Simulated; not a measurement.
# Si6Ga6, r2SCAN: a self-consistent calculation at fixed positions

Program: an electronic-structure code (development build), plane waves with its own PAW datasets. The cell is a known structure type with other elements put in, then strained and with its atoms displaced. It was generated, and needn't be a real material.

## Input

Lengths are in Å, energies in eV and positions fractional. Keys for the starting density, mixing and convergence are left out.

```yaml
crystal:
  lattice:
    - [-0.007384, 3.495496, -0.009654]
    - [7.410736, -1.763509, 0.092317]
    - [-2.321677, 0.028704, -8.69785]
  atoms:
    - { symbol: Si, position: [0.443783, 0.904707, 0.181706] }
    - { symbol: Si, position: [0.534999, 0.078354, 0.836844] }
    - { symbol: Si, position: [0.189862, 0.312421, 0.549224] }
    - { symbol: Si, position: [0.839817, 0.687861, 0.451054] }
    - { symbol: Ga, position: [0.743173, 0.509949, 0.206428] }
    - { symbol: Ga, position: [0.238963, 0.496886, 0.805839] }
    - { symbol: Ga, position: [0.440926, 0.866727, 0.427298] }
    - { symbol: Ga, position: [0.564721, 0.131358, 0.581135] }
    - { symbol: Si, position: [0.129292, 0.307166, 0.171228] }
    - { symbol: Si, position: [0.845533, 0.677523, 0.811543] }
    - { symbol: Ga, position: [0.849502, 0.711785, 0.072662] }
    - { symbol: Ga, position: [0.149154, 0.279093, 0.922716] }
kpoints:
  mp_grid: { grid: [5, 3, 2], shift: [0.5, 0.5, 0.5] }
magnetization:
  spin_polarized: false
scf:
  occupations: { method: fermi_dirac, width: 0.0113 }
  lower_state_search: "off"
hamiltonian:
  pseudopotentials: { kind: paw }
  xc: r2scan
basis:
  ecutwfc: 500
```

## Result

- Free energy: -26563.0250 eV per cell, -2213.5854 eV per atom (its zero depends on the PAW datasets)
- Energy extrapolated to zero smearing: -26563.0231 eV per cell
- Valence electrons: 102
- k-points at the start of the run: 15
- Spin: not polarised

Electrons near each atom are the smooth valence density's integral over a sphere (radii in Å: Si 1.40, Ga 1.40). The spheres may overlap, only waves up to 11 Å⁻¹ are summed, and the values aren't ionic charges.

| Atom | Electrons |
|---|---|
| Si 1 | 3.27 |
| Si 2 | 3.25 |
| Si 3 | 3.35 |
| Si 4 | 3.46 |
| Ga 5 | 12.75 |
| Ga 6 | 12.82 |
| Ga 7 | 12.84 |
| Ga 8 | 12.70 |
| Si 9 | 3.45 |
| Si 10 | 3.52 |
| Ga 11 | 12.67 |
| Ga 12 | 12.79 |

Long-wave Fourier components of the smooth valence density, as its integral over the cell times exp(-iG·r), in electrons:

| h k l | d, Å | Re | Im |
|---|---|---|---|
| 0 0 1 | 8.670 | 7.30 | 0.59 |
| 0 1 0 | 7.134 | -12.4 | 0.65 |
| 0 1 -1 | 6.422 | -41.1 | -1.15 |
| 0 1 1 | 4.899 | -3.42 | 0.16 |
| 0 0 2 | 4.335 | 5.81 | 1.08 |
| 0 1 -2 | 4.247 | 19.6 | 1.29 |
| 0 2 -1 | 3.664 | -14.7 | -1.33 |
| 0 2 0 | 3.567 | -3.13 | -1.92 |
| 1 -1 0 | 3.397 | -3.60 | -0.04 |
| 1 0 0 | 3.393 | -5.88 | 0.22 |
| 0 1 2 | 3.328 | 20.9 | -0.85 |
| 1 -1 1 | 3.240 | 5.70 | -1.22 |
| 1 0 -1 | 3.225 | 4.16 | -1.40 |
| 0 2 -2 | 3.211 | -9.10 | -0.16 |

This state isn't known to be the ground state.
